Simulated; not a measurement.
# Sb2Na2As4K4, LDA: a self-consistent calculation at fixed positions

Program: an electronic-structure code (development build), plane waves with its own PAW datasets. The cell is a known structure type with other elements put in, then strained and with its atoms displaced. It was generated, and needn't be a real material.

## Input

Lengths are in Å, energies in eV and positions fractional. Keys for the starting density, mixing and convergence are left out.

```yaml
crystal:
  lattice:
    - [-0.086836, -0.059061, 6.48588]
    - [7.048856, -0.109031, -0.089712]
    - [3.448395, 7.553857, -3.354644]
  atoms:
    - { symbol: Sb, position: [0.755553, 0.469402, 0.014837] }
    - { symbol: Sb, position: [0.240298, 0.51217, 0.985384] }
    - { symbol: Na, position: [0.264921, 0.00063, 0.993705] }
    - { symbol: Na, position: [0.775388, 0.979475, 0.046946] }
    - { symbol: As, position: [0.622725, 0.580838, 0.169033] }
    - { symbol: As, position: [0.401167, 0.369323, 0.840022] }
    - { symbol: As, position: [0.889557, 0.774038, 0.819376] }
    - { symbol: As, position: [0.122882, 0.185246, 0.219503] }
    - { symbol: K, position: [0.844777, 0.429351, 0.679334] }
    - { symbol: K, position: [0.176419, 0.592168, 0.371972] }
    - { symbol: K, position: [0.632969, 0.078805, 0.331692] }
    - { symbol: K, position: [0.297696, 0.960416, 0.61306] }
kpoints:
  mp_grid: { grid: [3, 3, 3], shift: [0.5, 0.0, 0.0] }
magnetization:
  spin_polarized: false
scf:
  occupations: { method: fermi_dirac, width: 0.0428 }
  lower_state_search: "off"
hamiltonian:
  pseudopotentials: { kind: paw }
  xc: lda
basis:
  ecutwfc: 420
```

## Result

- Free energy: -40684.9470 eV per cell, -3390.4123 eV per atom (its zero depends on the PAW datasets)
- Energy extrapolated to zero smearing: -40684.9325 eV per cell
- Valence electrons: 144
- k-points at the start of the run: 14
- Spin: not polarised

Electrons near each atom are the smooth valence density's integral over a sphere (radii in Å: Sb 1.40, Na 1.40, As 1.40, K 1.40). The spheres may overlap, only waves up to 11 Å⁻¹ are summed, and the values aren't ionic charges.

| Atom | Electrons |
|---|---|
| Sb 1 | 13.55 |
| Sb 2 | 13.41 |
| Na 3 | 8.35 |
| Na 4 | 8.35 |
| As 5 | 14.42 |
| As 6 | 14.31 |
| As 7 | 14.15 |
| As 8 | 14.07 |
| K 9 | 7.88 |
| K 10 | 7.83 |
| K 11 | 7.88 |
| K 12 | 7.85 |

Long-wave Fourier components of the smooth valence density, as its integral over the cell times exp(-iG·r), in electrons:

| h k l | d, Å | Re | Im |
|---|---|---|---|
| 0 0 1 | 7.575 | 47.5 | -3.90 |
| 0 1 0 | 6.466 | -22.4 | -3.79 |
| 0 1 1 | 6.312 | -28.8 | -6.01 |
| 1 0 -1 | 6.001 | -4.47 | 3.48 |
| 1 0 0 | 5.921 | 1.53 | -1.40 |
| 1 -1 -1 | 4.835 | 5.21 | -2.11 |
| 1 1 0 | 4.709 | -6.51 | -0.54 |
| 0 1 -1 | 4.167 | -8.44 | 4.64 |
| 1 -1 0 | 4.090 | 20.9 | -12.3 |
| 1 1 -1 | 4.062 | 21.7 | 6.60 |
| 1 -1 -2 | 4.061 | -18.9 | 2.90 |
| 0 1 2 | 4.044 | -3.97 | 1.62 |
| 1 0 -2 | 4.020 | -17.0 | -6.18 |
| 1 0 1 | 3.949 | -0.66 | 7.82 |

This state isn't known to be the ground state.
